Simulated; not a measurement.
# Fe2Cl4, a composed functional: a self-consistent calculation at fixed positions

Program: an electronic-structure code (development build), plane waves with its own PAW datasets. The cell is a slab in vacuum. It was generated, and needn't be a real material.

## Input

Lengths are in Å, energies in eV and positions fractional. Keys for the starting density, mixing and convergence are left out.

```yaml
crystal:
  lattice:
    - [3.609009, 0.0, 0.0]
    - [0.165748, 7.076229, 0.0]
    - [0.0, 0.0, 21.3998801]
  atoms:
    - { symbol: Fe, position: [0.076505, 0.055515, 0.39719849], spin: 4.0 }
    - { symbol: Fe, position: [0.510613, 0.303563, 0.52755268], spin: -4.0 }
    - { symbol: Cl, position: [0.547805, 0.966239, 0.4855529] }
    - { symbol: Cl, position: [0.009133, 0.240181, 0.60280151] }
    - { symbol: Cl, position: [0.06243, 0.359064, 0.44438387] }
    - { symbol: Cl, position: [0.530664, 0.64603, 0.56983224] }
kpoints:
  mp_grid: { grid: [5, 3, 1], shift: [0.5, 0.0, 0.0] }
magnetization:
  spin_polarized: true
scf:
  occupations: { method: fermi_dirac }
hamiltonian:
  pseudopotentials: { kind: paw }
  xc: { exchange: r2scan, correlation: pbe }
efield:
  axis: 3
  dipole_correction: true
basis:
  ecutwfc: 500
```

## Result

- Free energy: -13307.3933 eV per cell, -2217.8989 eV per atom (its zero depends on the PAW datasets)
- Energy extrapolated to zero smearing: -13307.3311 eV per cell
- Valence electrons: 60
- k-points at the start of the run: 8
- Spin: collinear
- Total spin moment of the cell: about -0.3 μB

Electrons near each atom are the smooth valence density's integral over a sphere (radii in Å: Fe 1.40, Cl 1.28). The spheres may overlap, only waves up to 11 Å⁻¹ are summed, and the values aren't ionic charges. The spin moments are the program's own, from other spheres that don't overlap.

| Atom | Electrons | Spin moment, μB |
|---|---|---|
| Fe 1 | 14.76 | 3.52 |
| Fe 2 | 14.82 | -3.88 |
| Cl 3 | 6.19 | 0.03 |
| Cl 4 | 6.20 | -0.20 |
| Cl 5 | 6.29 | -0.02 |
| Cl 6 | 6.11 | -0.28 |

Long-wave Fourier components of the smooth valence density, as the integral over the cell of the density times exp(-iG·r), in electrons:

| h k l | d, Å | Re | Im |
|---|---|---|---|
| 0 0 1 | 21.400 | -53.4 | -2.58 |
| 0 0 2 | 10.700 | 36.4 | 3.41 |
| 0 0 3 | 7.133 | -15.9 | -1.62 |
| 0 1 0 | 7.076 | 7.64 | -23.5 |
| 0 1 1 | 6.718 | -6.01 | 11.3 |
| 0 1 -1 | 6.718 | -4.80 | 30.7 |
| 0 1 2 | 5.902 | 0.80 | 0.79 |
| 0 1 -2 | 5.902 | -1.02 | -30.3 |
| 0 0 4 | 5.350 | -0.72 | -2.47 |
| 0 1 3 | 5.024 | 5.47 | -8.29 |
| 0 1 -3 | 5.024 | 6.59 | 23.1 |
| 0 0 5 | 4.280 | 8.97 | 7.56 |
| 0 1 4 | 4.268 | -10.1 | 9.02 |
| 0 1 -4 | 4.268 | -8.64 | -12.6 |

This state isn't known to be the ground state.
